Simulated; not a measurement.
# O4Y2Na2, Hartree-Fock: a self-consistent calculation at fixed positions

Program: an electronic-structure code (development build), plane waves with its own PAW datasets. The cell is a known structure type with other elements put in, at an estimated volume. It was generated, and needn't be a real material.

## Input

Lengths are in Å, energies in eV and positions fractional. Keys for the starting density, mixing and convergence are left out.

```yaml
crystal:
  lattice:
    - [0.0, 4.649691, 0.0]
    - [4.649691, 0.0, 0.0]
    - [2.324846, 2.324846, -5.247127]
  atoms:
    - { symbol: O, position: [0.219, 0.219, 0.562] }
    - { symbol: O, position: [0.969, 0.469, 0.062] }
    - { symbol: O, position: [0.531, 0.031, 0.938] }
    - { symbol: O, position: [0.781, 0.781, 0.438] }
    - { symbol: "Y", position: [0.0, 0.0, 0.0] }
    - { symbol: "Y", position: [0.75, 0.25, 0.5] }
    - { symbol: Na, position: [0.5, 0.5, 0.0] }
    - { symbol: Na, position: [0.25, 0.75, 0.5] }
kpoints:
  mp_grid: { grid: [3, 3, 2], shift: [0, 0, 0] }
magnetization:
  spin_polarized: false
scf:
  occupations: { method: methfessel_paxton, width: 0.0257 }
hamiltonian:
  pseudopotentials: { kind: paw }
  xc: hf
basis:
  ecutwfc: 420
```

## Result

The hybrid ran on the mesh above. Its free energy and density were then corrected to a 4×4×4 mesh, by adding the change that a PBE run showed between the two meshes.

- Free energy: -12815.9765 eV per cell, -1601.9971 eV per atom (its zero depends on the PAW datasets)
- Valence electrons: 64
- k-points at the start of the run: 8
- Spin: not polarised

Electrons near each atom are the smooth valence density's integral over a sphere (radii in Å: O 0.95, Y 1.40, Na 1.40). The spheres may overlap, only waves up to 11 Å⁻¹ are summed, and the values aren't ionic charges.

| Atom | Electrons |
|---|---|
| O 1 | 5.82 |
| O 2 | 5.82 |
| O 3 | 5.82 |
| O 4 | 5.82 |
| Y 5 | 8.78 |
| Y 6 | 8.78 |
| Na 7 | 8.45 |
| Na 8 | 8.45 |

Long-wave Fourier components of the smooth valence density, as the integral over the cell of the density times exp(-iG·r), in electrons:

| h k l | d, Å | Re | Im |
|---|---|---|---|
| 0 1 1 | 4.251 | 1.70 | 1.70 |
| 1 0 1 | 4.251 | 1.70 | -1.70 |
| 0 1 0 | 4.251 | 1.70 | -1.70 |
| 1 0 0 | 4.251 | 1.70 | 1.70 |
| 0 1 2 | 2.795 | -6.68 | 6.68 |
| 1 0 2 | 2.795 | -6.68 | -6.68 |
| 0 1 -1 | 2.795 | -6.68 | -6.68 |
| 1 0 -1 | 2.795 | -6.68 | 6.68 |
| 1 1 2 | 2.786 | 6.06 | 0.00 |
| 1 -1 1 | 2.786 | 6.06 | 0.00 |
| 1 -1 -1 | 2.786 | 6.06 | 0.00 |
| 1 1 0 | 2.786 | 6.06 | 0.00 |
| 0 0 2 | 2.624 | 33.7 | 0.00 |
| 0 2 1 | 2.325 | 34.4 | 0.00 |

This state isn't known to be the ground state.
